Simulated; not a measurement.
# As6V8, LDA: a self-consistent calculation at fixed positions

Program: an electronic-structure code (development build), plane waves with its own PAW datasets. The cell is strained, with displaced atoms. It was generated, and needn't be a real material.

## Input

Lengths are in Å, energies in eV and positions fractional. Keys for the starting density, mixing and convergence are left out.

```yaml
crystal:
  lattice:
    - [-0.001083, 3.359748, -0.033073]
    - [7.026766, -1.682064, 0.02768]
    - [1.710771, 0.087922, -9.295865]
  atoms:
    - { symbol: As, position: [0.083786, 0.155, 0.740107] }
    - { symbol: As, position: [0.936125, 0.862128, 0.270264] }
    - { symbol: V, position: [0.049431, 0.989034, 0.996402] }
    - { symbol: As, position: [0.843561, 0.642115, 0.658818] }
    - { symbol: As, position: [0.176276, 0.375968, 0.352329] }
    - { symbol: V, position: [0.004644, 0.991693, 0.520686] }
    - { symbol: V, position: [0.412473, 0.882109, 0.734351] }
    - { symbol: V, position: [0.584632, 0.116442, 0.275288] }
    - { symbol: V, position: [0.189269, 0.437115, 0.818272] }
    - { symbol: V, position: [0.779577, 0.515388, 0.182134] }
    - { symbol: As, position: [0.367704, 0.736722, 0.982447] }
    - { symbol: As, position: [0.63476, 0.288161, 0.021007] }
    - { symbol: V, position: [0.662506, 0.310204, 0.554928] }
    - { symbol: V, position: [0.362491, 0.69074, 0.433733] }
kpoints:
  mp_grid: { grid: [6, 3, 2], shift: [0.5, 0.0, 0.0] }
magnetization:
  spin_polarized: false
scf:
  occupations: { method: gaussian, width: 0.0141 }
  lower_state_search: "off"
hamiltonian:
  pseudopotentials: { kind: paw }
  xc: lda
basis:
  ecutwfc: 420
```

## Result

- Free energy: -51530.2954 eV per cell, -3680.7354 eV per atom (its zero depends on the PAW datasets)
- Energy extrapolated to zero smearing: -51530.2947 eV per cell
- Valence electrons: 194
- k-points at the start of the run: 18
- Spin: not polarised

Electrons near each atom are the smooth valence density's integral over a sphere (radii in Å: As 1.40, V 1.40). The spheres may overlap, only waves up to 11 Å⁻¹ are summed, and the values aren't ionic charges.

| Atom | Electrons |
|---|---|
| As 1 | 14.65 |
| As 2 | 14.52 |
| V 3 | 12.28 |
| As 4 | 14.45 |
| As 5 | 14.58 |
| V 6 | 12.30 |
| V 7 | 12.46 |
| V 8 | 12.33 |
| V 9 | 12.38 |
| V 10 | 12.33 |
| As 11 | 14.33 |
| As 12 | 14.30 |
| V 13 | 12.27 |
| V 14 | 12.29 |

Long-wave Fourier components of the smooth valence density, as its integral over the cell times exp(-iG·r), in electrons:

| h k l | d, Å | Re | Im |
|---|---|---|---|
| 0 0 1 | 9.297 | -6.33 | 1.50 |
| 0 1 0 | 6.912 | 3.65 | -1.37 |
| 0 1 1 | 6.096 | 0.26 | 1.83 |
| 0 1 -1 | 5.124 | 1.60 | -3.12 |
| 0 0 2 | 4.649 | -7.12 | 1.82 |
| 0 1 2 | 4.224 | 2.03 | 1.12 |
| 0 1 -2 | 3.572 | -1.23 | 2.46 |
| 0 2 0 | 3.456 | -6.55 | 11.3 |
| 0 2 1 | 3.448 | 8.95 | -0.54 |
| 1 -1 0 | 3.267 | 1.59 | -4.50 |
| 1 0 0 | 3.261 | 12.0 | -3.59 |
| 1 0 1 | 3.138 | 6.76 | 1.70 |
| 1 -1 -1 | 3.106 | -0.03 | -6.04 |
| 0 0 3 | 3.099 | 28.3 | -0.69 |

This state isn't known to be the ground state.
